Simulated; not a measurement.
# SnLiMgPd, r2SCAN: a self-consistent calculation at fixed positions

Program: an electronic-structure code (development build), plane waves with its own PAW datasets. The cell matches entry 7221473 of the Crystallography Open Database, at 1.034 times its volume per atom.

## Input

Lengths are in Å, energies in eV and positions fractional. Keys for the starting density, mixing and convergence are left out.

```yaml
crystal:
  lattice:
    - [0.0, 3.245554, 3.245554]
    - [3.245554, 0.0, 3.245554]
    - [3.245554, 3.245554, 0.0]
  atoms:
    - { symbol: Sn, position: [0.0, 0.0, 0.0] }
    - { symbol: Li, position: [0.75, 0.75, 0.75] }
    - { symbol: Mg, position: [0.5, 0.5, 0.5] }
    - { symbol: Pd, position: [0.25, 0.25, 0.25] }
kpoints:
  mp_grid: { grid: [5, 5, 5], shift: [0.0, 0.0, 0.0] }
magnetization:
  spin_polarized: false
scf:
  occupations: { method: fermi_dirac }
  lower_state_search: "off"
hamiltonian:
  pseudopotentials: { kind: paw }
  xc: r2scan
basis:
  ecutwfc: 500
```

## Result

- Free energy: -15158.3613 eV per cell, -3789.5903 eV per atom (its zero depends on the PAW datasets)
- Energy extrapolated to zero smearing: -15158.3476 eV per cell
- Valence electrons: 45
- k-points at the start of the run: 10
- Spin: not polarised

Electrons near each atom are the smooth valence density's integral over a sphere (radii in Å: Sn 1.40, Li 1.40, Mg 1.40, Pd 1.40). The spheres may overlap, only waves up to 11 Å⁻¹ are summed, and the values aren't ionic charges.

| Atom | Electrons |
|---|---|
| Sn 1 | 12.35 |
| Li 2 | 2.81 |
| Mg 3 | 8.95 |
| Pd 4 | 17.41 |

Long-wave Fourier components of the smooth valence density, as its integral over the cell times exp(-iG·r), in electrons:

| h k l | d, Å | Re | Im |
|---|---|---|---|
| 0 1 0 | 3.748 | 1.91 | -11.5 |
| 1 0 0 | 3.748 | 1.91 | -11.5 |
| 1 1 1 | 3.748 | 1.91 | 11.5 |
| 0 0 1 | 3.748 | 1.91 | -11.5 |
| 0 1 1 | 3.246 | 1.70 | 0.00 |
| 1 0 1 | 3.246 | 1.70 | 0.00 |
| 1 1 0 | 3.246 | 1.70 | 0.00 |
| 0 1 -1 | 2.295 | 22.8 | 0.00 |
| 1 0 -1 | 2.295 | 22.8 | 0.00 |
| 1 1 2 | 2.295 | 22.8 | 0.00 |
| 1 2 1 | 2.295 | 22.8 | 0.00 |
| 1 -1 0 | 2.295 | 22.8 | 0.00 |
| 2 1 1 | 2.295 | 22.8 | 0.00 |
| 2 2 1 | 1.957 | -0.63 | -5.63 |

This state isn't known to be the ground state.
